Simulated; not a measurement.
# Rh4Se4, PBE +U: a self-consistent calculation at fixed positions

Program: an electronic-structure code (development build), plane waves with its own PAW datasets. The cell is disordered. It was generated, and needn't be a real material.

## Input

Lengths are in Å, energies in eV and positions fractional. Keys for the starting density, mixing and convergence are left out.

```yaml
crystal:
  lattice:
    - [6.781179, 1.292897, -0.259173]
    - [0.758221, 5.648378, 0.001514]
    - [-0.780128, -0.12857, 4.509236]
  atoms:
    - { symbol: Rh, position: [0.22526, 0.63915, 0.471109] }
    - { symbol: Rh, position: [0.887191, 0.007906, 0.155493] }
    - { symbol: Rh, position: [0.749481, 0.292647, 0.633317] }
    - { symbol: Rh, position: [0.311794, 0.124375, 0.600613] }
    - { symbol: Se, position: [0.570419, 0.743738, 0.377211] }
    - { symbol: Se, position: [0.641193, 0.739297, 0.904458] }
    - { symbol: Se, position: [0.437391, 0.438366, 0.019653] }
    - { symbol: Se, position: [0.101039, 0.319747, 0.043049] }
kpoints:
  mp_grid: { grid: [3, 4, 4], shift: [0.0, 0.0, 0.5] }
magnetization:
  spin_polarized: false
scf:
  occupations: { method: fermi_dirac }
  lower_state_search: "off"
hamiltonian:
  pseudopotentials: { kind: paw }
  xc: pbe
  hubbard:
    projectors: all-electron-ortho-atomic
    sites: [{ species: Rh, l: d, u_eff: 1.36 }]
basis:
  ecutwfc: 420
```

## Result

- Free energy: -47478.7107 eV per cell, -5934.8388 eV per atom (its zero depends on the PAW datasets)
- Energy extrapolated to zero smearing: -47478.5488 eV per cell
- Valence electrons: 132
- k-points at the start of the run: 24
- Spin: not polarised

Electrons near each atom are the smooth valence density's integral over a sphere (radii in Å: Rh 1.40, Se 1.40). The spheres may overlap, only waves up to 11 Å⁻¹ are summed, and the values aren't ionic charges.

| Atom | Electrons |
|---|---|
| Rh 1 | 15.96 |
| Rh 2 | 15.92 |
| Rh 3 | 15.96 |
| Rh 4 | 15.99 |
| Se 5 | 15.23 |
| Se 6 | 15.18 |
| Se 7 | 14.92 |
| Se 8 | 14.83 |

Eigenvalues of the Hubbard occupation matrices (for one spin):

- Rh 1 4d: 0.75 0.80 0.84 0.87 0.92
- Rh 2 4d: 0.72 0.81 0.83 0.88 0.94
- Rh 3 4d: 0.71 0.80 0.85 0.90 0.95
- Rh 4 4d: 0.73 0.79 0.84 0.91 0.93

Long-wave Fourier components of the smooth valence density, as its integral over the cell times exp(-iG·r), in electrons:

| h k l | d, Å | Re | Im |
|---|---|---|---|
| 1 0 0 | 6.416 | -15.7 | -0.74 |
| 0 1 0 | 5.406 | -8.48 | -4.00 |
| 1 1 0 | 4.971 | 3.69 | -8.54 |
| 0 0 1 | 4.476 | 1.15 | -2.39 |
| 1 0 -1 | 4.083 | 9.67 | 20.0 |
| 1 -1 0 | 3.614 | 20.9 | 29.4 |
| 1 1 -1 | 3.590 | -16.4 | 12.3 |
| 0 1 1 | 3.477 | 6.46 | -11.5 |
| 0 1 -1 | 3.419 | -19.1 | -4.91 |
| 1 0 1 | 3.362 | 4.55 | 1.03 |
| 2 1 0 | 3.239 | 18.7 | 24.4 |
| 2 0 0 | 3.208 | -12.3 | -6.90 |
| 1 1 1 | 3.113 | 2.20 | -1.80 |
| 1 -1 -1 | 3.004 | 12.3 | 27.5 |

This state isn't known to be the ground state.
